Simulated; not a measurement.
# U2TeN2, PBE: a self-consistent calculation at fixed positions

Program: an electronic-structure code (development build), plane waves with its own PAW datasets. The cell matches entry 2106249 of the Crystallography Open Database, at 1.043 times its volume per atom.

## Input

Lengths are in Å, energies in eV and positions fractional. Keys for the starting density, mixing and convergence are left out.

```yaml
crystal:
  lattice:
    - [0.0, 4.019478, 0.0]
    - [4.019478, 0.0, 0.0]
    - [2.009739, 2.009739, -6.369845]
  atoms:
    - { symbol: U, position: [0.344, 0.344, 0.312] }
    - { symbol: U, position: [0.656, 0.656, 0.688] }
    - { symbol: Te, position: [0.0, 0.0, 0.0] }
    - { symbol: "N", position: [0.25, 0.75, 0.5] }
    - { symbol: "N", position: [0.75, 0.25, 0.5] }
kpoints:
  mp_grid: { grid: [5, 5, 3], shift: [0.5, 0.5, 0.0] }
magnetization:
  spin_polarized: false
scf:
  occupations: { method: fermi_dirac }
  lower_state_search: "off"
hamiltonian:
  pseudopotentials: { kind: paw }
  xc: pbe
basis:
  ecutwfc: 420
```

## Result

- Free energy: -35934.7635 eV per cell, -7186.9527 eV per atom (its zero depends on the PAW datasets)
- Energy extrapolated to zero smearing: -35934.4605 eV per cell
- Valence electrons: 54
- k-points at the start of the run: 24
- Spin: not polarised

Electrons near each atom are the smooth valence density's integral over a sphere (radii in Å: U 1.40, Te 1.40, N 1.02). The spheres may overlap, only waves up to 11 Å⁻¹ are summed, and the values aren't ionic charges.

| Atom | Electrons |
|---|---|
| U 1 | 10.93 |
| U 2 | 10.93 |
| Te 3 | 14.14 |
| N 4 | 4.90 |
| N 5 | 4.90 |

Long-wave Fourier components of the smooth valence density, as the integral over the cell of the density times exp(-iG·r), in electrons:

| h k l | d, Å | Re | Im |
|---|---|---|---|
| 0 0 1 | 6.370 | -3.77 | 0.00 |
| 0 1 0 | 3.833 | 2.86 | 0.00 |
| 0 1 1 | 3.833 | 2.86 | 0.00 |
| 1 0 0 | 3.833 | 2.86 | 0.00 |
| 1 0 1 | 3.833 | 2.86 | 0.00 |
| 0 0 2 | 3.185 | 8.67 | 0.00 |
| 0 1 2 | 2.919 | 19.4 | 0.00 |
| 0 1 -1 | 2.919 | 19.4 | 0.00 |
| 1 0 2 | 2.919 | 19.4 | 0.00 |
| 1 0 -1 | 2.919 | 19.4 | 0.00 |
| 1 1 1 | 2.842 | 12.2 | 0.00 |
| 1 -1 0 | 2.842 | 12.2 | 0.00 |
| 1 1 0 | 2.595 | 11.0 | 0.00 |
| 1 1 2 | 2.595 | 11.0 | 0.00 |

This state isn't known to be the ground state.
